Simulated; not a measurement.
# SnSe4Zn2Hg, PBE: a self-consistent calculation at fixed positions

Program: an electronic-structure code (development build), plane waves with its own PAW datasets. The cell is a known structure type with other elements put in, then strained and with its atoms displaced. It was generated, and needn't be a real material.

## Input

Lengths are in Å, energies in eV and positions fractional. Keys for the starting density, mixing and convergence are left out.

```yaml
crystal:
  lattice:
    - [-0.097563, 5.731754, 0.086034]
    - [5.74344, -0.097563, 0.00379]
    - [2.819227, 2.73283, -5.65237]
  atoms:
    - { symbol: Sn, position: [0.489395, 0.496979, 0.016389] }
    - { symbol: Se, position: [0.408844, 0.403456, 0.702914] }
    - { symbol: Se, position: [0.594788, 0.115596, 0.283856] }
    - { symbol: Se, position: [0.888851, 0.907286, 0.701482] }
    - { symbol: Se, position: [0.12578, 0.607688, 0.277191] }
    - { symbol: Zn, position: [0.733894, 0.269086, 0.507472] }
    - { symbol: Zn, position: [0.227285, 0.772136, 0.511106] }
    - { symbol: Hg, position: [0.985583, 0.00272, 0.003287] }
kpoints:
  mp_grid: { grid: [4, 4, 3], shift: [0.0, 0.5, 0.0] }
magnetization:
  spin_polarized: false
scf:
  occupations: { method: fermi_dirac, width: 0.0193 }
  lower_state_search: "off"
hamiltonian:
  pseudopotentials: { kind: paw }
  xc: pbe
basis:
  ecutwfc: 420
```

## Result

- Free energy: -48352.8814 eV per cell, -6044.1102 eV per atom (its zero depends on the PAW datasets)
- Energy extrapolated to zero smearing: -48352.8805 eV per cell
- Valence electrons: 122
- k-points at the start of the run: 24
- Spin: not polarised

Electrons near each atom are the smooth valence density's integral over a sphere (radii in Å: Sn 1.40, Se 1.40, Zn 1.40, Hg 1.40). The spheres may overlap, only waves up to 11 Å⁻¹ are summed, and the values aren't ionic charges.

| Atom | Electrons |
|---|---|
| Sn 1 | 12.43 |
| Se 2 | 15.24 |
| Se 3 | 15.25 |
| Se 4 | 15.25 |
| Se 5 | 15.24 |
| Zn 6 | 11.62 |
| Zn 7 | 11.56 |
| Hg 8 | 18.63 |

Long-wave Fourier components of the smooth valence density, as its integral over the cell times exp(-iG·r), in electrons:

| h k l | d, Å | Re | Im |
|---|---|---|---|
| 0 0 1 | 5.695 | -6.19 | -1.04 |
| 1 0 0 | 5.179 | 3.17 | 0.16 |
| 0 1 0 | 5.131 | 5.47 | -1.31 |
| 0 1 1 | 5.122 | 4.49 | 1.55 |
| 1 0 1 | 5.057 | 2.85 | 1.68 |
| 1 -1 0 | 4.125 | 6.81 | -1.87 |
| 1 1 1 | 3.987 | 6.00 | 2.50 |
| 1 -1 -1 | 3.373 | 37.9 | -36.8 |
| 1 -1 1 | 3.310 | 36.0 | 48.6 |
| 1 1 0 | 3.301 | 43.5 | 46.0 |
| 1 1 2 | 3.233 | 40.3 | -47.2 |
| 1 0 -1 | 3.209 | 7.64 | -0.91 |
| 0 1 -1 | 3.170 | 4.33 | -1.10 |
| 0 1 2 | 3.164 | 6.47 | 1.41 |

This state isn't known to be the ground state.
